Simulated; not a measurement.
# Ce3Au3La3, PBE: a self-consistent calculation at fixed positions

Program: an electronic-structure code (development build), plane waves with its own PAW datasets. The cell is a known structure type with other elements put in, then strained and with its atoms displaced. It was generated, and needn't be a real material.

## Input

Lengths are in Å, energies in eV and positions fractional. Keys for the starting density, mixing and convergence are left out.

```yaml
crystal:
  lattice:
    - [3.848504, 6.814781, -0.050851]
    - [-3.852904, 6.817321, -0.063893]
    - [0.00721, -0.036626, 4.527435]
  atoms:
    - { symbol: Ce, position: [0.570833, 0.408668, 0.520827] }
    - { symbol: Ce, position: [0.442375, 0.977307, 0.43471] }
    - { symbol: Ce, position: [0.015854, 0.57954, 0.480511] }
    - { symbol: Au, position: [0.975441, 0.030533, 0.472687] }
    - { symbol: Au, position: [0.348618, 0.277529, 0.98566] }
    - { symbol: Au, position: [0.704781, 0.602487, 0.998753] }
    - { symbol: La, position: [0.29647, 0.74324, 0.005532] }
    - { symbol: La, position: [0.744454, 0.006867, 0.003367] }
    - { symbol: La, position: [0.001087, 0.21874, 0.006383] }
kpoints:
  mp_grid: { grid: [3, 3, 4], shift: [0.5, 0.5, 0.5] }
magnetization:
  spin_polarized: false
scf:
  occupations: { method: fermi_dirac }
  lower_state_search: "off"
hamiltonian:
  pseudopotentials: { kind: paw }
  xc: pbe
basis:
  ecutwfc: 420
```

## Result

- Free energy: -77926.5979 eV per cell, -8658.5109 eV per atom (its zero depends on the PAW datasets)
- Energy extrapolated to zero smearing: -77926.1456 eV per cell
- Valence electrons: 126
- k-points at the start of the run: 18
- Spin: not polarised

Electrons near each atom are the smooth valence density's integral over a sphere (radii in Å: Ce 1.40, Au 1.40, La 1.40). The spheres may overlap, only waves up to 11 Å⁻¹ are summed, and the values aren't ionic charges.

| Atom | Electrons |
|---|---|
| Ce 1 | 9.42 |
| Ce 2 | 9.43 |
| Ce 3 | 9.30 |
| Au 4 | 18.13 |
| Au 5 | 18.01 |
| Au 6 | 18.04 |
| La 7 | 8.45 |
| La 8 | 8.51 |
| La 9 | 8.60 |

Long-wave Fourier components of the smooth valence density, as its integral over the cell times exp(-iG·r), in electrons:

| h k l | d, Å | Re | Im |
|---|---|---|---|
| 1 1 0 | 6.815 | 2.46 | -4.50 |
| 0 1 0 | 6.707 | 3.24 | -9.35 |
| 1 0 0 | 6.703 | -0.10 | 5.23 |
| 0 0 1 | 4.527 | 13.8 | -4.77 |
| 1 2 0 | 3.914 | 26.2 | 7.70 |
| 2 1 0 | 3.912 | 27.4 | 3.17 |
| 1 -1 0 | 3.851 | 23.5 | -5.94 |
| 1 1 -1 | 3.800 | -15.8 | -5.70 |
| 0 1 -1 | 3.772 | -17.3 | 2.06 |
| 1 0 -1 | 3.761 | -16.6 | 2.55 |
| 1 1 1 | 3.743 | -19.6 | -5.27 |
| 1 0 1 | 3.743 | -16.8 | -2.27 |
| 0 1 1 | 3.733 | -13.5 | -8.58 |
| 2 2 0 | 3.408 | 8.18 | -8.58 |

This state isn't known to be the ground state.
